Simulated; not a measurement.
# Cr2BeB2, PBE +U: a self-consistent calculation at fixed positions

Program: an electronic-structure code (development build), plane waves with its own PAW datasets. The cell is a known structure type with other elements put in, at an estimated volume. It was generated, and needn't be a real material.

## Input

Lengths are in Å, energies in eV and positions fractional. Keys for the starting density, mixing and convergence are left out.

```yaml
crystal:
  lattice:
    - [2.804171, 0.0, 0.0]
    - [1.402085, -5.275207, 0.0]
    - [0.0, 0.0, -2.833002]
  atoms:
    - { symbol: Cr, position: [0.14686, 0.70628, 0.0] }
    - { symbol: Cr, position: [0.85314, 0.29372, 0.0] }
    - { symbol: Be, position: [0.5, 0.0, 0.5] }
    - { symbol: B, position: [0.29401, 0.41198, 0.5] }
    - { symbol: B, position: [0.70599, 0.58802, 0.5] }
kpoints:
  mp_grid: { grid: [7, 4, 6], shift: [0.0, 0.5, 0.5] }
magnetization:
  spin_polarized: false
scf:
  occupations: { method: fermi_dirac, width: 0.1352 }
  lower_state_search: "off"
hamiltonian:
  pseudopotentials: { kind: paw }
  xc: pbe
  hubbard:
    projectors: all-electron-ortho-atomic
    sites: [{ species: Cr, l: d, u_eff: 4.89 }]
basis:
  ecutwfc: 420
```

## Result

- Free energy: -7149.7202 eV per cell, -1429.9440 eV per atom (its zero depends on the PAW datasets)
- Energy extrapolated to zero smearing: -7149.6091 eV per cell
- Valence electrons: 36
- k-points at the start of the run: 42
- Spin: not polarised

Electrons near each atom are the smooth valence density's integral over a sphere (radii in Å: Cr 1.40, Be 1.31, B 1.15). The spheres may overlap, only waves up to 11 Å⁻¹ are summed, and the values aren't ionic charges.

| Atom | Electrons |
|---|---|
| Cr 1 | 14.44 |
| Cr 2 | 14.44 |
| Be 3 | 2.15 |
| B 4 | 3.83 |
| B 5 | 3.83 |

Eigenvalues of the Hubbard occupation matrices (for one spin):

- Cr 1 3d: 0.43 0.50 0.53 0.59 0.66
- Cr 2 3d: 0.43 0.50 0.53 0.59 0.66

Long-wave Fourier components of the smooth valence density, as its integral over the cell times exp(-iG·r), in electrons:

| h k l | d, Å | Re | Im |
|---|---|---|---|
| 0 1 0 | 5.275 | -9.23 | 0.00 |
| 0 0 1 | 2.833 | 15.0 | 0.00 |
| 1 0 0 | 2.710 | 9.43 | 0.00 |
| 1 1 0 | 2.710 | 9.43 | 0.00 |
| 0 2 0 | 2.638 | -13.2 | 0.00 |
| 0 1 1 | 2.496 | -3.06 | 0.00 |
| 0 1 -1 | 2.496 | -3.06 | 0.00 |
| 1 2 0 | 2.192 | -12.6 | 0.00 |
| 1 -1 0 | 2.192 | -12.6 | 0.00 |
| 1 0 1 | 1.958 | 7.99 | 0.00 |
| 1 0 -1 | 1.958 | 7.99 | 0.00 |
| 1 1 1 | 1.958 | 7.99 | 0.00 |
| 1 1 -1 | 1.958 | 7.99 | 0.00 |
| 0 2 1 | 1.931 | -11.2 | 0.00 |

This state isn't known to be the ground state.
